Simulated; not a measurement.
# Si2Re, PBE: a self-consistent calculation at fixed positions

Program: an electronic-structure code (development build), plane waves with its own PAW datasets. The cell matches entry 1534882 of the Crystallography Open Database, at 0.989 times its volume per atom.

## Input

Lengths are in Å, energies in eV and positions fractional. Keys for the starting density, mixing and convergence are left out.

```yaml
crystal:
  lattice:
    - [0.0, 3.132158, 0.0]
    - [3.116218, 0.0, 0.0]
    - [1.558109, 1.566079, -3.824042]
  atoms:
    - { symbol: Si, position: [0.339, 0.339, 0.322] }
    - { symbol: Si, position: [0.661, 0.661, 0.678] }
    - { symbol: Re, position: [0.0, 0.0, 0.0] }
kpoints:
  mp_grid: { grid: [6, 6, 5], shift: [0.0, 0.5, 0.5] }
magnetization:
  spin_polarized: false
scf:
  occupations: { method: fermi_dirac, width: 0.0937 }
  lower_state_search: "off"
hamiltonian:
  pseudopotentials: { kind: paw }
  xc: pbe
basis:
  ecutwfc: 420
```

## Result

- Free energy: -12140.0232 eV per cell, -4046.6744 eV per atom (its zero depends on the PAW datasets)
- Energy extrapolated to zero smearing: -12140.0014 eV per cell
- Valence electrons: 23
- k-points at the start of the run: 90
- Spin: not polarised

Electrons near each atom are the smooth valence density's integral over a sphere (radii in Å: Si 1.40, Re 1.40). The spheres may overlap, only waves up to 11 Å⁻¹ are summed, and the values aren't ionic charges.

| Atom | Electrons |
|---|---|
| Si 1 | 4.12 |
| Si 2 | 4.12 |
| Re 3 | 14.20 |

Long-wave Fourier components of the smooth valence density, as its integral over the cell times exp(-iG·r), in electrons:

| h k l | d, Å | Re | Im |
|---|---|---|---|
| 0 0 1 | 3.824 | 8.64 | 0.00 |
| 1 0 0 | 2.898 | 6.94 | 0.00 |
| 1 0 1 | 2.898 | 6.94 | 0.00 |
| 0 1 0 | 2.886 | 6.92 | 0.00 |
| 0 1 1 | 2.886 | 6.92 | 0.00 |
| 1 1 1 | 2.209 | 5.90 | 0.00 |
| 1 -1 0 | 2.209 | 5.90 | 0.00 |
| 1 0 -1 | 1.977 | 4.38 | 0.00 |
| 1 0 2 | 1.977 | 4.38 | 0.00 |
| 0 1 2 | 1.973 | 4.36 | 0.00 |
| 0 1 -1 | 1.973 | 4.36 | 0.00 |
| 1 1 0 | 1.913 | 4.14 | 0.00 |
| 1 -1 -1 | 1.913 | 4.14 | 0.00 |
| 1 1 2 | 1.913 | 4.14 | 0.00 |

This state isn't known to be the ground state.
